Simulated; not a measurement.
# Zn5Cl10, r2SCAN: a self-consistent calculation at fixed positions

Program: an electronic-structure code (development build), plane waves with its own PAW datasets. The cell is a slab in vacuum. It was generated, and needn't be a real material.

## Input

Lengths are in Å, energies in eV and positions fractional. Keys for the starting density, mixing and convergence are left out.

```yaml
crystal:
  lattice:
    - [3.771826, 0.0, 0.0]
    - [1.815676, -3.233461, 0.0]
    - [0.0, 0.0, 41.75461651]
  atoms:
    - { symbol: Zn, position: [0.071934, 0.251827, 0.24694896] }
    - { symbol: Zn, position: [0.207667, 0.700939, 0.3790341] }
    - { symbol: Zn, position: [0.57554, 0.050684, 0.50088381] }
    - { symbol: Zn, position: [0.777939, 0.402706, 0.64413892] }
    - { symbol: Zn, position: [0.018208, 0.797104, 0.76985584] }
    - { symbol: Cl, position: [0.837975, 0.856182, 0.20357031] }
    - { symbol: Cl, position: [0.993107, 0.340048, 0.34880397] }
    - { symbol: Cl, position: [0.26579, 0.700662, 0.47650746] }
    - { symbol: Cl, position: [0.464175, 0.047949, 0.61363555] }
    - { symbol: Cl, position: [0.686762, 0.496046, 0.73615902] }
    - { symbol: Cl, position: [0.430511, 0.535109, 0.27728322] }
    - { symbol: Cl, position: [0.68616, 0.954354, 0.41134424] }
    - { symbol: Cl, position: [0.906106, 0.432228, 0.54233197] }
    - { symbol: Cl, position: [0.127759, 0.834304, 0.67403973] }
    - { symbol: Cl, position: [0.204372, 0.298547, 0.7964297] }
kpoints:
  mp_grid: { grid: [6, 6, 1], shift: [0.0, 0.5, 0.0] }
magnetization:
  spin_polarized: false
scf:
  occupations: { method: fermi_dirac }
  lower_state_search: "off"
hamiltonian:
  pseudopotentials: { kind: paw }
  xc: r2scan
efield:
  axis: 3
  dipole_correction: true
basis:
  ecutwfc: 500
```

## Result

- Free energy: -27480.5984 eV per cell, -1832.0399 eV per atom (its zero depends on the PAW datasets)
- Energy extrapolated to zero smearing: -27480.5982 eV per cell
- Valence electrons: 130
- k-points at the start of the run: 18
- Spin: not polarised

Electrons near each atom are the smooth valence density's integral over a sphere (radii in Å: Zn 1.40, Cl 1.28). The spheres may overlap, only waves up to 11 Å⁻¹ are summed, and the values aren't ionic charges.

| Atom | Electrons |
|---|---|
| Zn 1 | 10.82 |
| Zn 2 | 11.24 |
| Zn 3 | 11.00 |
| Zn 4 | 11.13 |
| Zn 5 | 11.46 |
| Cl 6 | 6.10 |
| Cl 7 | 6.27 |
| Cl 8 | 6.29 |
| Cl 9 | 6.25 |
| Cl 10 | 6.23 |
| Cl 11 | 6.22 |
| Cl 12 | 6.26 |
| Cl 13 | 6.13 |
| Cl 14 | 6.28 |
| Cl 15 | 6.44 |

Long-wave Fourier components of the smooth valence density, as its integral over the cell times exp(-iG·r), in electrons:

| h k l | d, Å | Re | Im |
|---|---|---|---|
| 0 0 1 | 41.755 | -56.1 | 3.46 |
| 0 0 2 | 20.877 | -28.1 | 2.45 |
| 0 0 3 | 13.918 | 2.97 | -5.65 |
| 0 0 4 | 10.439 | 18.8 | 3.15 |
| 0 0 5 | 8.351 | 13.5 | -5.39 |
| 0 0 6 | 6.959 | -2.50 | 3.12 |
| 0 0 7 | 5.965 | -43.7 | 13.4 |
| 0 0 8 | 5.219 | 39.0 | -20.0 |
| 0 0 9 | 4.639 | -4.45 | 1.14 |
| 0 0 10 | 4.176 | -4.53 | 13.8 |
| 0 0 11 | 3.796 | -0.59 | -5.91 |
| 0 0 12 | 3.480 | 2.16 | 0.76 |
| 1 0 0 | 3.289 | 14.9 | -0.76 |
| 1 0 1 | 3.279 | -3.94 | -3.16 |

This state isn't known to be the ground state.
